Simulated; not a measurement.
# Co2VGa, PBEsol +U: a self-consistent calculation at fixed positions

Program: an electronic-structure code (development build), plane waves with its own PAW datasets. The cell is a known structure type with other elements put in, at an estimated volume. It was generated, and needn't be a real material.

## Input

Lengths are in Å, energies in eV and positions fractional. Keys for the starting density, mixing and convergence are left out.

```yaml
crystal:
  lattice:
    - [0.0, 2.895558, 2.895558]
    - [2.895558, 0.0, 2.895558]
    - [2.895558, 2.895558, 0.0]
  atoms:
    - { symbol: Co, position: [0.25, 0.25, 0.25] }
    - { symbol: Co, position: [0.75, 0.75, 0.75] }
    - { symbol: V, position: [0.5, 0.5, 0.5] }
    - { symbol: Ga, position: [0.0, 0.0, 0.0] }
kpoints:
  mp_grid: { grid: [5, 5, 5], shift: [0.0, 0.0, 0.0] }
magnetization:
  spin_polarized: false
scf:
  occupations: { method: fermi_dirac }
  lower_state_search: "off"
hamiltonian:
  pseudopotentials: { kind: paw }
  xc: pbesol
  hubbard:
    projectors: all-electron-ortho-atomic
    sites:
      - { species: Co, l: d, u_eff: 2.74 }
      - { species: V, l: d, u_eff: 1.29 }
basis:
  ecutwfc: 420
```

## Result

- Free energy: -16809.8392 eV per cell, -4202.4598 eV per atom (its zero depends on the PAW datasets)
- Energy extrapolated to zero smearing: -16809.7334 eV per cell
- Valence electrons: 60
- k-points at the start of the run: 10
- Spin: not polarised

Electrons near each atom are the smooth valence density's integral over a sphere (radii in Å: Co 1.39, V 1.40, Ga 1.40). The spheres may overlap, only waves up to 11 Å⁻¹ are summed, and the values aren't ionic charges.

| Atom | Electrons |
|---|---|
| Co 1 | 16.91 |
| Co 2 | 16.91 |
| V 3 | 12.25 |
| Ga 4 | 12.41 |

Eigenvalues of the Hubbard occupation matrices (for one spin):

- Co 1 3d: 0.76 0.76 0.83 0.83 0.83
- Co 2 3d: 0.76 0.76 0.83 0.83 0.83
- V 3 3d: 0.23 0.23 0.49 0.49 0.49

Long-wave Fourier components of the smooth valence density, as its integral over the cell times exp(-iG·r), in electrons:

| h k l | d, Å | Re | Im |
|---|---|---|---|
| 0 1 0 | 3.344 | 0.69 | 0.00 |
| 1 0 0 | 3.344 | 0.69 | 0.00 |
| 0 0 1 | 3.344 | 0.69 | 0.00 |
| 1 1 1 | 3.344 | 0.69 | 0.00 |
| 0 1 1 | 2.896 | -7.88 | 0.00 |
| 1 0 1 | 2.896 | -7.88 | 0.00 |
| 1 1 0 | 2.896 | -7.88 | 0.00 |
| 1 -1 0 | 2.047 | 32.3 | 0.00 |
| 0 1 -1 | 2.047 | 32.3 | 0.00 |
| 1 0 -1 | 2.047 | 32.3 | 0.00 |
| 1 2 1 | 2.047 | 32.3 | 0.00 |
| 2 1 1 | 2.047 | 32.3 | 0.00 |
| 1 1 2 | 2.047 | 32.3 | 0.00 |
| 0 1 2 | 1.746 | 1.47 | 0.00 |

This state isn't known to be the ground state.
